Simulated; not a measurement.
# FeSe4Tl2, PBE with spin-orbit coupling: a self-consistent calculation at fixed positions

Program: an electronic-structure code (development build), plane waves with its own PAW datasets. The cell is a known structure type with other elements put in, at an estimated volume. It was generated, and needn't be a real material.

## Input

Lengths are in Å, energies in eV and positions fractional. Keys for the starting density, mixing and convergence are left out.

```yaml
crystal:
  lattice:
    - [7.050474, 0.0, 0.0]
    - [0.0, 7.050474, 0.0]
    - [0.0, 0.0, 4.214733]
  atoms:
    - { symbol: Fe, position: [0.0, 0.0, 0.0], spin: 4, spin_axis: [0.0, 0.0, 1.0] }
    - { symbol: Se, position: [0.2278, 0.2278, 0.0] }
    - { symbol: Se, position: [0.7722, 0.2278, 0.0] }
    - { symbol: Se, position: [0.7722, 0.7722, 0.0] }
    - { symbol: Se, position: [0.2278, 0.7722, 0.0] }
    - { symbol: Tl, position: [0.0, 0.5, 0.5] }
    - { symbol: Tl, position: [0.5, 0.0, 0.5] }
kpoints:
  mp_grid: { grid: [3, 3, 4], shift: [0.0, 0.0, 0.5] }
magnetization:
  noncollinear: true
  spin_orbit: true
scf:
  occupations: { method: cold, width: 0.1131 }
hamiltonian:
  pseudopotentials: { kind: paw_fr }
  xc: pbe
basis:
  ecutwfc: 420
```

## Result

- Free energy: -49317.4923 eV per cell, -7045.3560 eV per atom (its zero depends on the PAW datasets)
- Energy extrapolated to zero smearing: -49317.4918 eV per cell
- Valence electrons: 106
- k-points at the start of the run: 6
- Spin: spinor wavefunctions
- Total spin moment of the cell: about (0.0, 0.0, 3.6) μB

Electrons near each atom are the smooth valence density's integral over a sphere (radii in Å: Fe 1.40, Se 1.40, Tl 1.40). The spheres may overlap, only waves up to 11 Å⁻¹ are summed, and the values aren't ionic charges. The spin moments are the program's own, under a smooth weight round each atom that overlaps its neighbours', so an atom can show some of a neighbour's spin and they needn't add up to the total.

| Atom | Electrons | Spin moment (x, y, z), μB |
|---|---|---|
| Fe 1 | 15.93 | 0.00, 0.00, 2.48 |
| Se 2 | 14.91 | 0.00, 0.00, 0.14 |
| Se 3 | 14.91 | 0.00, 0.00, 0.14 |
| Se 4 | 14.91 | 0.00, 0.00, 0.14 |
| Se 5 | 14.91 | 0.00, 0.00, 0.14 |
| Tl 6 | 11.13 | 0.00, 0.00, 0.02 |
| Tl 7 | 11.13 | 0.00, 0.00, 0.02 |

Long-wave Fourier components of the smooth valence density, as its integral over the cell times exp(-iG·r), in electrons:

| h k l | d, Å | Re | Im |
|---|---|---|---|
| 0 1 0 | 7.051 | 23.1 | 0.00 |
| 1 0 0 | 7.051 | 23.1 | 0.00 |
| 1 1 0 | 4.985 | -5.07 | 0.00 |
| 1 -1 0 | 4.985 | -5.07 | 0.00 |
| 0 0 1 | 4.215 | 46.6 | 0.00 |
| 0 1 1 | 3.618 | 19.2 | 0.00 |
| 0 1 -1 | 3.618 | 19.2 | 0.00 |
| 1 0 1 | 3.618 | 19.2 | 0.00 |
| 1 0 -1 | 3.618 | 19.2 | 0.00 |
| 0 2 0 | 3.525 | -17.6 | 0.00 |
| 2 0 0 | 3.525 | -17.6 | 0.00 |
| 1 1 1 | 3.219 | 27.5 | 0.00 |
| 1 1 -1 | 3.219 | 27.5 | 0.00 |
| 1 -1 1 | 3.219 | 27.5 | 0.00 |

This state isn't known to be the ground state.
